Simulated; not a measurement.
# CoS4Mo3Tl2F6Na, PBE: a self-consistent calculation at fixed positions

Program: an electronic-structure code (development build), plane waves with its own PAW datasets. The cell is a stack of two films. It was generated, and needn't be a real material.

## Input

Lengths are in Å, energies in eV and positions fractional. Keys for the starting density, mixing and convergence are left out.

```yaml
crystal:
  lattice:
    - [6.198237, 0.155368, -0.061991]
    - [-3.133339, -5.747894, 0.05372]
    - [-0.087916, -0.036081, 8.378078]
  atoms:
    - { symbol: Co, position: [0.800127, 0.85436, 0.197643] }
    - { symbol: S, position: [0.815017, 0.58342, 0.052841] }
    - { symbol: S, position: [0.809935, 0.236461, 0.337643] }
    - { symbol: S, position: [0.279072, 0.083692, 0.136121] }
    - { symbol: S, position: [0.392863, 0.687684, 0.233055] }
    - { symbol: Mo, position: [0.112973, 0.377007, 0.094829] }
    - { symbol: Mo, position: [0.527273, 0.40879, 0.311052] }
    - { symbol: Tl, position: [0.1225, 0.12259, 0.890716] }
    - { symbol: Tl, position: [0.776055, 0.443176, 0.621817] }
    - { symbol: F, position: [0.553967, 0.065657, 0.889432] }
    - { symbol: F, position: [0.747315, 0.918471, 0.628806] }
    - { symbol: F, position: [0.28411, 0.471718, 0.63531] }
    - { symbol: F, position: [0.110523, 0.583193, 0.889491] }
    - { symbol: F, position: [0.593733, 0.61925, 0.889665] }
    - { symbol: F, position: [0.258821, 0.901182, 0.616156] }
    - { symbol: Na, position: [0.116618, 0.109039, 0.471027] }
    - { symbol: Mo, position: [0.411419, 0.743031, 0.746357] }
kpoints:
  mp_grid: { grid: [4, 3, 2], shift: [0.5, 0.0, 0.0] }
magnetization:
  spin_polarized: false
scf:
  occupations: { method: fermi_dirac }
  lower_state_search: "off"
hamiltonian:
  pseudopotentials: { kind: paw }
  xc: pbe
basis:
  ecutwfc: 420
```

## Result

- Free energy: -52822.9004 eV per cell, -3107.2294 eV per atom (its zero depends on the PAW datasets)
- Energy extrapolated to zero smearing: -52822.5939 eV per cell
- Valence electrons: 160
- k-points at the start of the run: 12
- Spin: not polarised

Electrons near each atom are the smooth valence density's integral over a sphere (radii in Å: Co 1.39, S 1.32, Mo 1.40, Tl 1.40, F 0.96, Na 1.40). The spheres may overlap, only waves up to 11 Å⁻¹ are summed, and the values aren't ionic charges.

| Atom | Electrons |
|---|---|
| Co 1 | 16.66 |
| S 2 | 5.29 |
| S 3 | 5.28 |
| S 4 | 5.46 |
| S 5 | 5.56 |
| Mo 6 | 12.77 |
| Mo 7 | 12.62 |
| Tl 8 | 11.53 |
| Tl 9 | 11.19 |
| F 10 | 6.63 |
| F 11 | 6.67 |
| F 12 | 6.77 |
| F 13 | 6.73 |
| F 14 | 6.71 |
| F 15 | 6.69 |
| Na 16 | 8.39 |
| Mo 17 | 13.02 |

Long-wave Fourier components of the smooth valence density, as its integral over the cell times exp(-iG·r), in electrons:

| h k l | d, Å | Re | Im |
|---|---|---|---|
| 0 0 1 | 8.377 | 10.8 | 4.02 |
| 0 1 0 | 5.667 | -6.27 | 3.74 |
| 1 -1 0 | 5.509 | 21.1 | 15.1 |
| 1 0 0 | 5.367 | -1.68 | -2.55 |
| 0 1 1 | 4.711 | -13.0 | 4.94 |
| 0 1 -1 | 4.677 | 8.51 | 3.75 |
| 1 -1 -1 | 4.650 | 6.43 | 32.3 |
| 1 -1 1 | 4.557 | -2.22 | -13.8 |
| 1 0 -1 | 4.548 | -8.44 | 2.51 |
| 1 0 1 | 4.491 | 22.0 | -11.3 |
| 0 0 2 | 4.188 | -15.9 | -13.0 |
| 0 1 2 | 3.381 | 14.1 | -17.7 |
| 1 -1 -2 | 3.370 | -9.84 | -11.5 |
| 0 1 -2 | 3.356 | -10.4 | -21.6 |

This state isn't known to be the ground state.
